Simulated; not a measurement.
# Hf2V4, PBE: a self-consistent calculation at fixed positions

Program: an electronic-structure code (development build), plane waves with its own PAW datasets. The cell is strained, with displaced atoms. It was generated, and needn't be a real material.

## Input

Lengths are in Å, energies in eV and positions fractional. Keys for the starting density, mixing and convergence are left out.

```yaml
crystal:
  lattice:
    - [-0.011665, 3.799778, 3.802728]
    - [3.82533, -0.030671, 3.821733]
    - [3.756246, 3.7497, 0.038413]
  atoms:
    - { symbol: Hf, position: [0.984008, 0.976638, 0.06058] }
    - { symbol: Hf, position: [0.221323, 0.177708, 0.246972] }
    - { symbol: V, position: [0.693627, 0.622387, 0.600376] }
    - { symbol: V, position: [0.146782, 0.638166, 0.543907] }
    - { symbol: V, position: [0.629796, 0.535239, 0.167195] }
    - { symbol: V, position: [0.596634, 0.080488, 0.660025] }
kpoints:
  mp_grid: { grid: [4, 4, 4], shift: [0.0, 0.5, 0.0] }
magnetization:
  spin_polarized: false
scf:
  occupations: { method: fermi_dirac }
  lower_state_search: "off"
hamiltonian:
  pseudopotentials: { kind: paw }
  xc: pbe
basis:
  ecutwfc: 420
```

## Result

- Free energy: -43089.9889 eV per cell, -7181.6648 eV per atom (its zero depends on the PAW datasets)
- Energy extrapolated to zero smearing: -43089.8262 eV per cell
- Valence electrons: 104
- k-points at the start of the run: 32
- Spin: not polarised

Electrons near each atom are the smooth valence density's integral over a sphere (radii in Å: Hf 1.40, V 1.40). The spheres may overlap, only waves up to 11 Å⁻¹ are summed, and the values aren't ionic charges.

| Atom | Electrons |
|---|---|
| Hf 1 | 24.10 |
| Hf 2 | 23.99 |
| V 3 | 12.34 |
| V 4 | 12.52 |
| V 5 | 12.33 |
| V 6 | 12.27 |

Long-wave Fourier components of the smooth valence density, as its integral over the cell times exp(-iG·r), in electrons:

| h k l | d, Å | Re | Im |
|---|---|---|---|
| 0 1 0 | 4.426 | 15.0 | -3.47 |
| 1 0 0 | 4.396 | 11.9 | -3.71 |
| 1 1 1 | 4.378 | 1.66 | -7.99 |
| 0 0 1 | 4.319 | 1.16 | -20.3 |
| 0 1 1 | 3.796 | 3.89 | -13.2 |
| 1 1 0 | 3.793 | 2.17 | -5.96 |
| 1 0 1 | 3.789 | -4.17 | -10.2 |
| 1 -1 0 | 2.711 | 29.7 | -11.6 |
| 1 2 1 | 2.704 | 21.9 | 20.0 |
| 2 1 1 | 2.688 | 27.8 | 19.9 |
| 0 1 -1 | 2.674 | 30.3 | 0.21 |
| 1 0 -1 | 2.663 | 29.7 | 11.5 |
| 1 1 2 | 2.654 | 23.9 | 8.51 |
| 0 2 1 | 2.310 | 12.7 | 18.1 |

This state isn't known to be the ground state.
